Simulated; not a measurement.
# Ga3SnSc2, a composed functional: a self-consistent calculation at fixed positions

Program: an electronic-structure code (development build), plane waves with its own PAW datasets. The cell is a crystal's, with a point defect. It was generated, and needn't be a real material.

## Input

Lengths are in Å, energies in eV and positions fractional. Keys for the starting density, mixing and convergence are left out.

```yaml
crystal:
  lattice:
    - [-2.067352, 3.400104, 4.039273]
    - [4.197476, 0.018964, 0.016989]
    - [2.097648, 3.397873, -4.02156]
  atoms:
    - { symbol: Ga, position: [0.230561, 0.121932, 0.893174] }
    - { symbol: Sn, position: [0.598333, 0.166178, 0.269216] }
    - { symbol: Ga, position: [0.819635, 0.856374, 0.09835] }
    - { symbol: Ga, position: [0.377696, 0.832697, 0.693593] }
    - { symbol: Sc, position: [0.816964, 0.54799, 0.706144] }
    - { symbol: Sc, position: [0.225229, 0.451723, 0.333545] }
kpoints:
  mp_grid: { grid: [4, 5, 4], shift: [0.0, 0.5, 0.0] }
magnetization:
  spin_polarized: false
scf:
  occupations: { method: fermi_dirac }
  lower_state_search: "off"
hamiltonian:
  pseudopotentials: { kind: paw }
  xc: { exchange: r2scan, correlation: pbe }
basis:
  ecutwfc: 500
```

## Result

- Free energy: -21690.8720 eV per cell, -3615.1453 eV per atom (its zero depends on the PAW datasets)
- Energy extrapolated to zero smearing: -21690.8242 eV per cell
- Valence electrons: 75
- k-points at the start of the run: 42
- Spin: not polarised

Electrons near each atom are the smooth valence density's integral over a sphere (radii in Å: Ga 1.40, Sn 1.40, Sc 1.40). The spheres may overlap, only waves up to 11 Å⁻¹ are summed, and the values aren't ionic charges.

| Atom | Electrons |
|---|---|
| Ga 1 | 12.31 |
| Sn 2 | 12.57 |
| Ga 3 | 12.18 |
| Ga 4 | 12.21 |
| Sc 5 | 9.41 |
| Sc 6 | 9.49 |

Long-wave Fourier components of the smooth valence density, as its integral over the cell times exp(-iG·r), in electrons:

| h k l | d, Å | Re | Im |
|---|---|---|---|
| 1 0 0 | 5.214 | -6.24 | -2.95 |
| 0 0 1 | 5.188 | 5.89 | 0.68 |
| 1 0 -1 | 4.039 | -4.32 | 1.99 |
| 0 1 0 | 3.737 | 9.34 | 1.40 |
| 1 -1 -1 | 3.712 | 6.23 | -2.27 |
| 0 1 1 | 3.586 | 2.47 | -0.38 |
| 1 -1 0 | 3.557 | -0.46 | -5.11 |
| 1 0 1 | 3.399 | 16.9 | 4.00 |
| 1 1 0 | 2.694 | -12.4 | 0.78 |
| 0 1 -1 | 2.675 | 20.2 | -1.13 |
| 1 -1 -2 | 2.669 | 15.5 | -0.85 |
| 2 -1 -1 | 2.664 | -16.7 | 4.88 |
| 2 0 0 | 2.607 | -19.7 | 8.41 |
| 0 0 2 | 2.594 | -15.9 | -1.58 |

This state isn't known to be the ground state.
